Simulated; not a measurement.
# Er2Sb2, PBE +U: a self-consistent calculation at fixed positions

Program: an electronic-structure code (development build), plane waves with its own PAW datasets. The cell matches entry 9008629 of the Crystallography Open Database, at 0.995 times its volume per atom.

## Input

Lengths are in Å, energies in eV and positions fractional. Keys for the starting density, mixing and convergence are left out.

```yaml
crystal:
  lattice:
    - [0.0, 6.09600681, 6.09600681]
    - [3.04800341, 0.0, 3.04800341]
    - [3.04800341, 3.04800341, 0.0]
  atoms:
    - { symbol: Er, position: [0.0, 0.0, 0.0], spin: 3.0 }
    - { symbol: Er, position: [0.5, 0.0, 0.0], spin: -3.0 }
    - { symbol: Sb, position: [0.25, 0.5, 0.5], spin: 0.0 }
    - { symbol: Sb, position: [0.75, 0.5, 0.5], spin: 0.0 }
kpoints:
  mp_grid: { grid: [3, 5, 5], shift: [0.5, 0.0, 0.0] }
magnetization:
  spin_polarized: true
scf:
  occupations: { method: fermi_dirac }
hamiltonian:
  pseudopotentials: { kind: paw }
  xc: pbe
  hubbard:
    projectors: all-electron-ortho-atomic
    sites: [{ species: Er, l: f, u: 5.07, j: 0.85 }]
basis:
  ecutwfc: 420
```

## Result

- Free energy: -37148.6547 eV per cell, -9287.1637 eV per atom (its zero depends on the PAW datasets)
- Energy extrapolated to zero smearing: -37148.6409 eV per cell
- Valence electrons: 74
- k-points at the start of the run: 24
- Spin: collinear
- Total spin moment of the cell: about 0.0 μB

Electrons near each atom are the smooth valence density's integral over a sphere (radii in Å: Er 1.40, Sb 1.40). The spheres may overlap, only waves up to 11 Å⁻¹ are summed, and the values aren't ionic charges. The spin moments are the program's own, from other spheres that don't overlap.

| Atom | Electrons | Spin moment, μB |
|---|---|---|
| Er 1 | 19.78 | 3.00 |
| Er 2 | 19.78 | -3.00 |
| Sb 3 | 13.33 | 0.00 |
| Sb 4 | 13.33 | 0.00 |

Long-wave Fourier components of the smooth valence density, as its integral over the cell times exp(-iG·r), in electrons:

| h k l | d, Å | Re | Im |
|---|---|---|---|
| 2 1 1 | 3.519 | 11.3 | 0.00 |
| 0 0 1 | 3.519 | 11.3 | 0.00 |
| 0 1 0 | 3.519 | 11.3 | 0.00 |
| 2 0 0 | 3.519 | 11.3 | 0.00 |
| 0 1 1 | 3.048 | 46.9 | 0.00 |
| 2 0 1 | 3.048 | 46.9 | 0.00 |
| 2 1 0 | 3.048 | 46.9 | 0.00 |
| 2 1 2 | 2.155 | 34.6 | 0.00 |
| 2 2 1 | 2.155 | 34.6 | 0.00 |
| 0 1 -1 | 2.155 | 34.6 | 0.00 |
| 4 1 1 | 2.155 | 34.6 | 0.00 |
| 2 -1 0 | 2.155 | 34.6 | 0.00 |
| 2 0 -1 | 2.155 | 34.6 | 0.00 |
| 2 2 2 | 1.838 | 7.86 | 0.00 |

This state isn't known to be the ground state. An open f shell has many self-consistent states, and a run often ends in a higher one.
